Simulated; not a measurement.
# ErO6SbSr2, r2SCAN +U: a self-consistent calculation at fixed positions

Program: an electronic-structure code (development build), plane waves with its own PAW datasets. The cell is a known structure type with other elements put in, then strained and with its atoms displaced. It was generated, and needn't be a real material.

## Input

Lengths are in Å, energies in eV and positions fractional. Keys for the starting density, mixing and convergence are left out.

```yaml
crystal:
  lattice:
    - [0.043734, 4.212391, 4.127383]
    - [4.154131, 0.014077, 4.157039]
    - [4.078682, 4.166599, 0.089526]
  atoms:
    - { symbol: Er, position: [0.508524, 0.498352, 0.490359] }
    - { symbol: O, position: [0.764991, 0.234384, 0.243053] }
    - { symbol: O, position: [0.233043, 0.752288, 0.246714] }
    - { symbol: O, position: [0.216927, 0.75757, 0.774183] }
    - { symbol: O, position: [0.766395, 0.236632, 0.754619] }
    - { symbol: O, position: [0.239394, 0.243579, 0.741579] }
    - { symbol: O, position: [0.769278, 0.762587, 0.234883] }
    - { symbol: Sb, position: [0.013351, 0.993331, 0.982591] }
    - { symbol: Sr, position: [0.24525, 0.236574, 0.247864] }
    - { symbol: Sr, position: [0.740985, 0.758303, 0.757746] }
kpoints:
  mp_grid: { grid: [4, 4, 4], shift: [0.5, 0.5, 0.0] }
magnetization:
  spin_polarized: false
scf:
  occupations: { method: fermi_dirac }
hamiltonian:
  pseudopotentials: { kind: paw }
  xc: r2scan
  hubbard:
    projectors: all-electron-ortho-atomic
    sites: [{ species: Er, l: f, u_eff: 4.59 }]
basis:
  ecutwfc: 500
```

## Result

- Free energy: -29127.6821 eV per cell, -2912.7682 eV per atom (its zero depends on the PAW datasets)
- Energy extrapolated to zero smearing: -29127.6172 eV per cell
- Valence electrons: 93
- k-points at the start of the run: 32
- Spin: not polarised

Electrons near each atom are the smooth valence density's integral over a sphere (radii in Å: Er 1.40, O 0.95, Sb 1.40, Sr 1.40). The spheres may overlap, only waves up to 11 Å⁻¹ are summed, and the values aren't ionic charges.

| Atom | Electrons |
|---|---|
| Er 1 | 20.36 |
| O 2 | 5.76 |
| O 3 | 5.75 |
| O 4 | 5.86 |
| O 5 | 5.77 |
| O 6 | 5.79 |
| O 7 | 5.80 |
| Sb 8 | 14.23 |
| Sr 9 | 7.95 |
| Sr 10 | 7.96 |

Eigenvalues of the Hubbard occupation matrices (for one spin):

- Er 1 4f: 0.03 0.55 1.00 1.00 1.00 1.00 1.00

Long-wave Fourier components of the smooth valence density, as its integral over the cell times exp(-iG·r), in electrons:

| h k l | d, Å | Re | Im |
|---|---|---|---|
| 1 1 1 | 4.819 | -5.22 | 0.47 |
| 0 1 0 | 4.798 | -3.62 | 0.33 |
| 1 0 0 | 4.750 | -2.90 | 0.10 |
| 0 0 1 | 4.680 | -4.60 | 0.06 |
| 1 0 1 | 4.182 | 26.0 | 0.62 |
| 1 1 0 | 4.096 | 25.9 | -0.18 |
| 0 1 1 | 4.093 | 25.9 | 4.04 |
| 2 1 1 | 2.948 | 23.0 | 0.55 |
| 1 2 1 | 2.938 | 22.8 | 1.89 |
| 1 -1 0 | 2.937 | 23.0 | -1.80 |
| 1 1 2 | 2.914 | 22.4 | 3.70 |
| 0 1 -1 | 2.905 | 22.6 | 0.20 |
| 1 0 -1 | 2.854 | 22.3 | -2.70 |
| 2 1 2 | 2.524 | -4.81 | 0.54 |

This state isn't known to be the ground state.
